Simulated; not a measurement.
# HCu2S4, PBEsol: a self-consistent calculation at fixed positions

Program: an electronic-structure code (development build), plane waves with its own PAW datasets. The cell is a known structure type with other elements put in, then strained and with its atoms displaced. It was generated, and needn't be a real material.

## Input

Lengths are in Å, energies in eV and positions fractional. Keys for the starting density, mixing and convergence are left out.

```yaml
crystal:
  lattice:
    - [0.076437, 5.274419, 0.045328]
    - [5.361455, 0.076437, -0.043037]
    - [2.758742, 2.633513, -4.697601]
  atoms:
    - { symbol: H, position: [0.955995, 0.031281, 0.049214] }
    - { symbol: Cu, position: [0.01359, 0.542449, 0.943817] }
    - { symbol: Cu, position: [0.442687, 0.997499, 0.001312] }
    - { symbol: S, position: [0.336376, 0.301404, 0.783174] }
    - { symbol: S, position: [0.614969, 0.092581, 0.231352] }
    - { symbol: S, position: [0.865466, 0.865818, 0.763049] }
    - { symbol: S, position: [0.099105, 0.67091, 0.265684] }
kpoints:
  mp_grid: { grid: [4, 4, 4], shift: [0.5, 0.5, 0.0] }
magnetization:
  spin_polarized: false
scf:
  occupations: { method: fermi_dirac, width: 0.0273 }
  lower_state_search: "off"
hamiltonian:
  pseudopotentials: { kind: paw }
  xc: pbesol
basis:
  ecutwfc: 420
```

## Result

- Free energy: -16728.1204 eV per cell, -2389.7315 eV per atom (its zero depends on the PAW datasets)
- Energy extrapolated to zero smearing: -16728.1137 eV per cell
- Valence electrons: 63
- k-points at the start of the run: 32
- Spin: not polarised

Electrons near each atom are the smooth valence density's integral over a sphere (radii in Å: H 0.66, Cu 1.40, S 1.32). The spheres may overlap, only waves up to 11 Å⁻¹ are summed, and the values aren't ionic charges.

| Atom | Electrons |
|---|---|
| H 1 | 0.51 |
| Cu 2 | 18.93 |
| Cu 3 | 19.80 |
| S 4 | 5.78 |
| S 5 | 5.14 |
| S 6 | 5.42 |
| S 7 | 5.29 |

Long-wave Fourier components of the smooth valence density, as its integral over the cell times exp(-iG·r), in electrons:

| h k l | d, Å | Re | Im |
|---|---|---|---|
| 0 0 1 | 4.698 | 34.5 | 5.40 |
| 0 1 1 | 4.689 | 3.42 | -2.90 |
| 1 0 0 | 4.633 | 2.62 | -7.21 |
| 0 1 0 | 4.622 | 4.26 | 5.08 |
| 1 0 1 | 4.563 | 0.96 | -0.87 |
| 1 1 1 | 3.814 | -29.8 | -7.14 |
| 1 -1 0 | 3.705 | -29.2 | -9.65 |
| 1 1 0 | 2.962 | -28.6 | 8.96 |
| 1 1 2 | 2.960 | -25.5 | -19.7 |
| 1 -1 -1 | 2.944 | -26.4 | -11.5 |
| 1 -1 1 | 2.876 | -24.6 | -2.89 |
| 0 1 2 | 2.724 | 0.06 | -7.42 |
| 1 0 -1 | 2.714 | -0.77 | -10.8 |
| 0 1 -1 | 2.684 | 2.12 | 7.78 |

This state isn't known to be the ground state.
